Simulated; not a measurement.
# MnFe2Os, r2SCAN: a self-consistent calculation at fixed positions

Program: an electronic-structure code (development build), plane waves with its own PAW datasets. The cell is a known structure type with other elements put in, then strained and with its atoms displaced. It was generated, and needn't be a real material.

## Input

Lengths are in Å, energies in eV and positions fractional. Keys for the starting density, mixing and convergence are left out.

```yaml
crystal:
  lattice:
    - [-0.017065, 2.809874, 2.829581]
    - [2.771947, -0.013694, 2.82621]
    - [2.756993, 2.791548, 0.001261]
  atoms:
    - { symbol: Mn, position: [0.962132, 0.043483, 0.969105] }
    - { symbol: Fe, position: [0.226165, 0.27846, 0.275371] }
    - { symbol: Fe, position: [0.763818, 0.68233, 0.820102] }
    - { symbol: Os, position: [0.491563, 0.538254, 0.490137] }
kpoints:
  mp_grid: { grid: [6, 6, 6], shift: [0.0, 0.0, 0.5] }
magnetization:
  spin_polarized: false
scf:
  occupations: { method: fermi_dirac }
  lower_state_search: "off"
hamiltonian:
  pseudopotentials: { kind: paw }
  xc: r2scan
basis:
  ecutwfc: 500
```

## Result

- Free energy: -24269.6055 eV per cell, -6067.4014 eV per atom (its zero depends on the PAW datasets)
- Energy extrapolated to zero smearing: -24269.4803 eV per cell
- Valence electrons: 63
- k-points at the start of the run: 108
- Spin: not polarised

Electrons near each atom are the smooth valence density's integral over a sphere (radii in Å: Mn 1.40, Fe 1.40, Os 1.40). The spheres may overlap, only waves up to 11 Å⁻¹ are summed, and the values aren't ionic charges.

| Atom | Electrons |
|---|---|
| Mn 1 | 15.43 |
| Fe 2 | 16.71 |
| Fe 3 | 17.00 |
| Os 4 | 15.48 |

Long-wave Fourier components of the smooth valence density, as its integral over the cell times exp(-iG·r), in electrons:

| h k l | d, Å | Re | Im |
|---|---|---|---|
| 1 0 0 | 3.251 | 3.68 | 2.16 |
| 0 1 0 | 3.246 | -6.09 | -1.50 |
| 1 1 1 | 3.224 | 2.12 | 2.82 |
| 0 0 1 | 3.222 | 4.17 | 0.51 |
| 1 1 0 | 2.827 | -3.13 | -5.35 |
| 1 0 1 | 2.807 | -3.11 | 10.9 |
| 0 1 1 | 2.773 | -3.19 | 1.55 |
| 2 1 1 | 1.994 | 28.3 | 0.60 |
| 0 1 -1 | 1.990 | 25.1 | 1.35 |
| 1 -1 0 | 1.984 | 26.3 | 3.64 |
| 1 0 -1 | 1.980 | 28.0 | 5.67 |
| 1 2 1 | 1.979 | 27.5 | -2.95 |
| 1 1 2 | 1.962 | 26.4 | -4.83 |
| 2 1 0 | 1.704 | 3.44 | 1.91 |

This state isn't known to be the ground state.
